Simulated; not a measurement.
# Si6GaMo2, PBE: a self-consistent calculation at fixed positions

Program: an electronic-structure code (development build), plane waves with its own PAW datasets. The cell is a crystal's, with a point defect. It was generated, and needn't be a real material.

## Input

Lengths are in Å, energies in eV and positions fractional. Keys for the starting density, mixing and convergence are left out.

```yaml
crystal:
  lattice:
    - [4.499184, -0.114229, -0.15052]
    - [-2.348517, 4.098227, 0.066495]
    - [-0.209831, -0.014109, 6.475316]
  atoms:
    - { symbol: Si, position: [0.13675, 0.33068, 0.001257] }
    - { symbol: Si, position: [0.830056, 0.158685, 0.656665] }
    - { symbol: Si, position: [0.687443, 0.849687, 0.333784] }
    - { symbol: Si, position: [0.840563, 0.684923, 0.999331] }
    - { symbol: Si, position: [0.163602, 0.862637, 0.668882] }
    - { symbol: Si, position: [0.291194, 0.161655, 0.334282] }
    - { symbol: Ga, position: [0.49199, 0.021211, 0.012075] }
    - { symbol: Mo, position: [0.535145, 0.521361, 0.650912] }
    - { symbol: Mo, position: [0.01436, 0.513034, 0.348275] }
kpoints:
  mp_grid: { grid: [5, 5, 3], shift: [0.0, 0.5, 0.5] }
magnetization:
  spin_polarized: false
scf:
  occupations: { method: fermi_dirac, width: 0.1013 }
  lower_state_search: "off"
hamiltonian:
  pseudopotentials: { kind: paw }
  xc: pbe
basis:
  ecutwfc: 420
```

## Result

- Free energy: -17508.9651 eV per cell, -1945.4406 eV per atom (its zero depends on the PAW datasets)
- Energy extrapolated to zero smearing: -17508.9136 eV per cell
- Valence electrons: 65
- k-points at the start of the run: 38
- Spin: not polarised

Electrons near each atom are the smooth valence density's integral over a sphere (radii in Å: Si 1.40, Ga 1.40, Mo 1.40). The spheres may overlap, only waves up to 11 Å⁻¹ are summed, and the values aren't ionic charges.

| Atom | Electrons |
|---|---|
| Si 1 | 3.71 |
| Si 2 | 3.91 |
| Si 3 | 4.00 |
| Si 4 | 3.77 |
| Si 5 | 3.96 |
| Si 6 | 3.97 |
| Ga 7 | 12.51 |
| Mo 8 | 13.16 |
| Mo 9 | 13.12 |

Long-wave Fourier components of the smooth valence density, as its integral over the cell times exp(-iG·r), in electrons:

| h k l | d, Å | Re | Im |
|---|---|---|---|
| 0 0 1 | 6.465 | -2.57 | -1.00 |
| 0 1 0 | 4.037 | -6.59 | 0.63 |
| 1 -1 0 | 4.009 | -7.60 | -2.34 |
| 1 0 0 | 3.842 | -7.13 | 0.88 |
| 1 -1 -1 | 3.495 | -9.45 | -13.9 |
| 0 1 -1 | 3.435 | 17.2 | -1.59 |
| 0 1 1 | 3.414 | 16.2 | -2.75 |
| 1 0 -1 | 3.393 | -5.90 | 10.1 |
| 1 -1 1 | 3.325 | -7.55 | 10.9 |
| 0 0 2 | 3.232 | 4.06 | -1.50 |
| 1 0 1 | 3.219 | -10.4 | -11.9 |
| 1 -1 -2 | 2.587 | -6.71 | 8.79 |
| 1 0 -2 | 2.550 | -9.52 | -12.9 |
| 0 1 -2 | 2.532 | 10.9 | -0.26 |

This state isn't known to be the ground state.
